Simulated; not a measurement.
# MgZnTi2Se6, PBE: a self-consistent calculation at fixed positions

Program: an electronic-structure code (development build), plane waves with its own PAW datasets. The cell is a crystal's, with a point defect. It was generated, and needn't be a real material.

## Input

Lengths are in Å, energies in eV and positions fractional. Keys for the starting density, mixing and convergence are left out.

```yaml
crystal:
  lattice:
    - [3.066249, 5.675248, 0.197668]
    - [-3.178378, 5.739986, 0.029764]
    - [-2.987094, 2.055265, 6.007717]
  atoms:
    - { symbol: Mg, position: [0.372276, 0.250758, 0.066184] }
    - { symbol: Zn, position: [0.682149, 0.712766, 0.940483] }
    - { symbol: Ti, position: [0.142431, 0.717096, 0.414848] }
    - { symbol: Ti, position: [0.857343, 0.258659, 0.57587] }
    - { symbol: Se, position: [0.575672, 0.229306, 0.754836] }
    - { symbol: Se, position: [0.272243, 0.801812, 0.713534] }
    - { symbol: Se, position: [0.976555, 0.513305, 0.705905] }
    - { symbol: Se, position: [0.43481, 0.806089, 0.289004] }
    - { symbol: Se, position: [0.783652, 0.194824, 0.263824] }
    - { symbol: Se, position: [0.011616, 0.473782, 0.308735] }
kpoints:
  mp_grid: { grid: [4, 4, 3], shift: [0.0, 0.0, 0.0] }
magnetization:
  spin_polarized: false
scf:
  occupations: { method: fermi_dirac }
  lower_state_search: "off"
hamiltonian:
  pseudopotentials: { kind: paw }
  xc: pbe
total_charge: -1
basis:
  ecutwfc: 420
```

## Result

- Free energy: -43053.0844 eV per cell, -4305.3084 eV per atom (its zero depends on the PAW datasets)
- Energy extrapolated to zero smearing: -43053.0066 eV per cell
- Valence electrons: 143
- k-points at the start of the run: 26
- Spin: not polarised

Electrons near each atom are the smooth valence density's integral over a sphere (radii in Å: Mg 1.40, Zn 1.40, Ti 1.40, Se 1.40). The spheres may overlap, only waves up to 11 Å⁻¹ are summed, and the values aren't ionic charges.

| Atom | Electrons |
|---|---|
| Mg 1 | 9.05 |
| Zn 2 | 11.07 |
| Ti 3 | 11.28 |
| Ti 4 | 11.45 |
| Se 5 | 15.40 |
| Se 6 | 15.12 |
| Se 7 | 15.21 |
| Se 8 | 15.33 |
| Se 9 | 15.20 |
| Se 10 | 15.32 |

Long-wave Fourier components of the smooth valence density, as its integral over the cell times exp(-iG·r), in electrons:

| h k l | d, Å | Re | Im |
|---|---|---|---|
| 0 0 1 | 6.044 | -16.7 | 0.39 |
| 1 1 0 | 5.378 | 3.32 | -6.78 |
| 1 0 0 | 5.291 | 5.67 | 5.03 |
| 0 1 1 | 5.244 | 5.73 | -6.76 |
| 1 1 1 | 4.918 | -27.3 | 5.96 |
| 0 1 0 | 4.775 | -16.3 | -0.35 |
| 1 0 -1 | 4.526 | -23.9 | 9.73 |
| 1 0 1 | 3.595 | -23.3 | 2.03 |
| 1 1 -1 | 3.480 | -10.8 | 2.57 |
| 0 1 2 | 3.458 | -17.1 | 0.84 |
| 1 2 1 | 3.278 | 2.58 | 5.55 |
| 2 1 0 | 3.216 | -11.5 | -0.83 |
| 1 -1 -1 | 3.119 | 12.1 | -7.67 |
| 1 1 2 | 3.118 | -8.89 | -1.64 |

This state isn't known to be the ground state.
